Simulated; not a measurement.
# Li2Cl4Cs2, r2SCAN with spin-orbit coupling: a self-consistent calculation at fixed positions

Program: an electronic-structure code (development build), plane waves with its own PAW datasets. The cell is a known structure type with other elements put in, then strained and with its atoms displaced. It was generated, and needn't be a real material.

## Input

Lengths are in Å, energies in eV and positions fractional. Keys for the starting density, mixing and convergence are left out.

```yaml
crystal:
  lattice:
    - [0.061119, 4.208718, -0.157133]
    - [7.521333, -1.99848, 0.053628]
    - [0.025249, 0.275596, -7.448253]
  atoms:
    - { symbol: Li, position: [0.100191, 0.22041, 0.26388] }
    - { symbol: Li, position: [0.827323, 0.777573, 0.728585] }
    - { symbol: Cl, position: [0.053597, 0.046693, 0.992728] }
    - { symbol: Cl, position: [0.008963, 0.020428, 0.476471] }
    - { symbol: Cl, position: [0.339823, 0.572138, 0.761807] }
    - { symbol: Cl, position: [0.725155, 0.379227, 0.23187] }
    - { symbol: Cs, position: [0.7073, 0.263044, 0.723685] }
    - { symbol: Cs, position: [0.309944, 0.695687, 0.271481] }
kpoints:
  mp_grid: { grid: [5, 3, 3], shift: [0.5, 0.5, 0.0] }
magnetization:
  noncollinear: true
  spin_orbit: true
scf:
  occupations: { method: gaussian, width: 0.0257 }
hamiltonian:
  pseudopotentials: { kind: paw_fr }
  xc: r2scan
basis:
  ecutwfc: 500
```

## Result

- Free energy: -16105.1760 eV per cell, -2013.1470 eV per atom (its zero depends on the PAW datasets)
- Energy extrapolated to zero smearing: -16105.1760 eV per cell
- Valence electrons: 52
- k-points at the start of the run: 23
- Spin: spinor wavefunctions, with every site's spin moment under 0.01 μB

Electrons near each atom are the smooth valence density's integral over a sphere (radii in Å: Li 1.40, Cl 1.28, Cs 1.40). The spheres may overlap, only waves up to 11 Å⁻¹ are summed, and the values aren't ionic charges.

| Atom | Electrons |
|---|---|
| Li 1 | 3.00 |
| Li 2 | 2.50 |
| Cl 3 | 6.23 |
| Cl 4 | 6.28 |
| Cl 5 | 6.26 |
| Cl 6 | 6.27 |
| Cs 7 | 6.73 |
| Cs 8 | 6.70 |

Long-wave Fourier components of the smooth valence density, as its integral over the cell times exp(-iG·r), in electrons:

| h k l | d, Å | Re | Im |
|---|---|---|---|
| 0 1 0 | 7.550 | 0.07 | -4.83 |
| 0 0 1 | 7.433 | -1.39 | -0.69 |
| 0 1 1 | 5.310 | -0.09 | -1.24 |
| 0 1 -1 | 5.283 | -1.29 | -0.92 |
| 1 0 0 | 4.075 | 5.78 | -0.41 |
| 1 -1 0 | 4.016 | 3.02 | 3.25 |
| 0 2 0 | 3.775 | 0.14 | -4.90 |
| 0 0 2 | 3.716 | -12.1 | 0.98 |
| 1 0 1 | 3.689 | -2.76 | -3.85 |
| 1 -1 1 | 3.641 | -1.52 | 1.48 |
| 1 0 -1 | 3.468 | 1.93 | 1.17 |
| 1 -1 -1 | 3.435 | 2.35 | -2.90 |
| 0 2 1 | 3.373 | 4.19 | 0.27 |
| 0 2 -1 | 3.359 | -2.00 | -1.93 |

This state isn't known to be the ground state.
